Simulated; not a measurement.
# Al2S8P2, PBE: a self-consistent calculation at fixed positions

Program: an electronic-structure code (development build), plane waves with its own PAW datasets. The cell is a crystal's, with a point defect. It was generated, and needn't be a real material.

## Input

Lengths are in Å, energies in eV and positions fractional. Keys for the starting density, mixing and convergence are left out.

```yaml
crystal:
  lattice:
    - [5.666808, 0.002832, -0.001788]
    - [0.002862, 5.696981, 0.029473]
    - [-0.002884, 0.047042, 9.105909]
  atoms:
    - { symbol: Al, position: [0.491207, 0.024373, 0.51016] }
    - { symbol: S, position: [0.203562, 0.257467, 0.130529] }
    - { symbol: S, position: [0.809377, 0.726138, 0.116005] }
    - { symbol: P, position: [0.221916, 0.741987, 0.87304] }
    - { symbol: S, position: [0.79919, 0.250701, 0.879659] }
    - { symbol: Al, position: [0.989993, 0.005055, 0.998969] }
    - { symbol: S, position: [0.741496, 0.814231, 0.621545] }
    - { symbol: S, position: [0.274938, 0.170075, 0.638834] }
    - { symbol: S, position: [0.752126, 0.22966, 0.379409] }
    - { symbol: S, position: [0.262597, 0.800483, 0.364913] }
    - { symbol: P, position: [0.973729, 0.485329, 0.996039] }
    - { symbol: S, position: [0.007109, 0.985227, 0.49145] }
kpoints:
  mp_grid: { grid: [3, 3, 2], shift: [0.5, 0.5, 0.0] }
magnetization:
  spin_polarized: false
scf:
  occupations: { method: fermi_dirac }
  lower_state_search: "off"
hamiltonian:
  pseudopotentials: { kind: paw }
  xc: pbe
basis:
  ecutwfc: 420
```

## Result

- Free energy: -9802.0701 eV per cell, -816.8392 eV per atom (its zero depends on the PAW datasets)
- Energy extrapolated to zero smearing: -9801.9758 eV per cell
- Valence electrons: 64
- k-points at the start of the run: 10
- Spin: not polarised

Electrons near each atom are the smooth valence density's integral over a sphere (radii in Å: Al 1.40, S 1.32, P 1.39). The spheres may overlap, only waves up to 11 Å⁻¹ are summed, and the values aren't ionic charges.

| Atom | Electrons |
|---|---|
| Al 1 | 3.40 |
| S 2 | 5.35 |
| S 3 | 5.59 |
| P 4 | 4.31 |
| S 5 | 5.65 |
| Al 6 | 2.96 |
| S 7 | 5.42 |
| S 8 | 5.49 |
| S 9 | 5.29 |
| S 10 | 5.34 |
| P 11 | 5.42 |
| S 12 | 5.50 |

Long-wave Fourier components of the smooth valence density, as the integral over the cell of the density times exp(-iG·r), in electrons:

| h k l | d, Å | Re | Im |
|---|---|---|---|
| 0 0 1 | 9.105 | -1.11 | -0.58 |
| 0 1 0 | 5.697 | 9.63 | -1.38 |
| 1 0 0 | 5.667 | 12.0 | 1.10 |
| 0 1 1 | 4.852 | -11.3 | 0.56 |
| 1 0 -1 | 4.813 | 7.08 | 2.42 |
| 1 0 1 | 4.810 | 5.54 | -0.32 |
| 0 1 -1 | 4.807 | -12.4 | -2.70 |
| 0 0 2 | 4.553 | 9.47 | -0.58 |
| 1 1 0 | 4.020 | -0.02 | -2.00 |
| 1 -1 0 | 4.016 | 0.26 | -1.67 |
| 1 1 1 | 3.687 | -4.75 | -1.68 |
| 1 -1 -1 | 3.685 | -1.97 | 0.56 |
| 1 1 -1 | 3.668 | -3.95 | 0.33 |
| 1 -1 1 | 3.664 | -2.98 | 1.38 |

This state isn't known to be the ground state.
